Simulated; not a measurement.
# H2Br6, a composed functional: a self-consistent calculation at fixed positions

Program: an electronic-structure code (development build), plane waves with its own PAW datasets. The cell is a known structure type with other elements put in, at an estimated volume. It was generated, and needn't be a real material.

## Input

Lengths are in Å, energies in eV and positions fractional. Keys for the starting density, mixing and convergence are left out.

```yaml
crystal:
  lattice:
    - [3.75171, 6.498149, 0.0]
    - [-3.75171, 6.498149, 0.0]
    - [0.0, 0.0, 4.153086]
  atoms:
    - { symbol: H, position: [0.3333, 0.3334, 0.25] }
    - { symbol: H, position: [0.6666, 0.6667, 0.75] }
    - { symbol: Br, position: [0.375, 0.917, 0.25] }
    - { symbol: Br, position: [0.083, 0.292, 0.75] }
    - { symbol: Br, position: [0.708, 0.375, 0.25] }
    - { symbol: Br, position: [0.625, 0.083, 0.75] }
    - { symbol: Br, position: [0.917, 0.708, 0.25] }
    - { symbol: Br, position: [0.292, 0.625, 0.75] }
kpoints:
  mp_grid: { grid: [3, 3, 4], shift: [0.0, 0.0, 0.0] }
magnetization:
  spin_polarized: false
scf:
  occupations: { method: tetrahedron }
  lower_state_search: "off"
hamiltonian:
  pseudopotentials: { kind: paw }
  xc: { exchange: { rpbe: 0.73, pbe: 0.27 }, correlation: pbe }
basis:
  ecutwfc: 420
```

## Result

- Free energy: -16749.9584 eV per cell, -2093.7448 eV per atom (its zero depends on the PAW datasets)
- Valence electrons: 44
- k-points at the start of the run: 15
- Spin: not polarised

Electrons near each atom are the smooth valence density's integral over a sphere (radii in Å: H 0.66, Br 1.40). The spheres may overlap, only waves up to 11 Å⁻¹ are summed, and the values aren't ionic charges.

| Atom | Electrons |
|---|---|
| H 1 | 0.36 |
| H 2 | 0.36 |
| Br 3 | 5.76 |
| Br 4 | 5.76 |
| Br 5 | 5.76 |
| Br 6 | 5.76 |
| Br 7 | 5.76 |
| Br 8 | 5.76 |

Long-wave Fourier components of the smooth valence density, as its integral over the cell times exp(-iG·r), in electrons:

| h k l | d, Å | Re | Im |
|---|---|---|---|
| 0 1 0 | 6.498 | -1.97 | 0.00 |
| 1 0 0 | 6.498 | -1.97 | 0.00 |
| 1 1 0 | 6.498 | -1.97 | 0.00 |
| 1 -1 0 | 3.752 | -8.10 | 0.00 |
| 1 2 0 | 3.752 | -8.10 | 0.00 |
| 2 1 0 | 3.752 | -8.10 | 0.00 |
| 0 1 1 | 3.499 | 4.39 | 0.00 |
| 0 1 -1 | 3.499 | -4.39 | 0.00 |
| 1 0 1 | 3.499 | 4.39 | 0.00 |
| 1 0 -1 | 3.499 | -4.39 | 0.00 |
| 1 1 1 | 3.499 | -4.39 | 0.00 |
| 1 1 -1 | 3.499 | 4.39 | 0.00 |
| 0 2 0 | 3.249 | -2.79 | 0.00 |
| 2 0 0 | 3.249 | -2.79 | 0.00 |

This state isn't known to be the ground state.
